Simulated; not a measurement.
# Pd4Sn2Ca4, LDA: a self-consistent calculation at fixed positions

Program: an electronic-structure code (development build), plane waves with its own PAW datasets. The cell is a known structure type with other elements put in, at an estimated volume. It was generated, and needn't be a real material.

## Input

Lengths are in Å, energies in eV and positions fractional. Keys for the starting density, mixing and convergence are left out.

```yaml
crystal:
  lattice:
    - [-5.178839, 0.0, 2.876543]
    - [0.0, 0.0, 5.753085]
    - [0.0, 7.924236, 2.876543]
  atoms:
    - { symbol: Pd, position: [0.82116, 0.56043, 0.25272] }
    - { symbol: Pd, position: [0.17884, 0.63431, 0.74728] }
    - { symbol: Pd, position: [0.67884, 0.63159, 0.75272] }
    - { symbol: Pd, position: [0.32116, 0.06315, 0.24728] }
    - { symbol: Sn, position: [0.0, 0.3574, 0.0] }
    - { symbol: Sn, position: [0.5, 0.6074, 0.5] }
    - { symbol: Ca, position: [0.83136, 0.97979, 0.40606] }
    - { symbol: Ca, position: [0.16864, 0.21721, 0.59394] }
    - { symbol: Ca, position: [0.66864, 0.06115, 0.90606] }
    - { symbol: Ca, position: [0.33136, 0.63585, 0.09394] }
kpoints:
  mp_grid: { grid: [4, 4, 3], shift: [0.5, 0.0, 0.0] }
magnetization:
  spin_polarized: false
scf:
  occupations: { method: fermi_dirac }
  lower_state_search: "off"
hamiltonian:
  pseudopotentials: { kind: paw }
  xc: lda
basis:
  ecutwfc: 420
```

## Result

- Free energy: -46235.6190 eV per cell, -4623.5619 eV per atom (its zero depends on the PAW datasets)
- Energy extrapolated to zero smearing: -46235.5664 eV per cell
- Valence electrons: 140
- k-points at the start of the run: 16
- Spin: not polarised

Electrons near each atom are the smooth valence density's integral over a sphere (radii in Å: Pd 1.40, Sn 1.40, Ca 1.40). The spheres may overlap, only waves up to 11 Å⁻¹ are summed, and the values aren't ionic charges.

| Atom | Electrons |
|---|---|
| Pd 1 | 17.36 |
| Pd 2 | 17.36 |
| Pd 3 | 17.36 |
| Pd 4 | 17.36 |
| Sn 5 | 12.53 |
| Sn 6 | 12.53 |
| Ca 7 | 8.41 |
| Ca 8 | 8.42 |
| Ca 9 | 8.41 |
| Ca 10 | 8.42 |

Long-wave Fourier components of the smooth valence density, as its integral over the cell times exp(-iG·r), in electrons:

| h k l | d, Å | Re | Im |
|---|---|---|---|
| 0 1 1 | 4.794 | -16.9 | -24.8 |
| 1 1 0 | 4.794 | -16.9 | -24.8 |
| 1 1 1 | 4.794 | -24.8 | 16.9 |
| 0 1 0 | 4.794 | -24.8 | 16.9 |
| 1 0 1 | 4.335 | 8.92 | 0.00 |
| 1 0 -1 | 4.335 | 8.92 | 0.00 |
| 0 0 2 | 3.962 | -25.3 | 0.00 |
| 1 1 2 | 3.643 | 8.91 | 8.07 |
| 1 1 -1 | 3.643 | 8.07 | -8.90 |
| 0 1 2 | 3.643 | 8.07 | -8.91 |
| 0 1 -1 | 3.643 | 8.90 | 8.07 |
| 1 0 -2 | 3.147 | 20.2 | 0.00 |
| 1 0 2 | 3.147 | -20.2 | 0.00 |
| 2 1 0 | 2.910 | -2.84 | -2.24 |

This state isn't known to be the ground state.
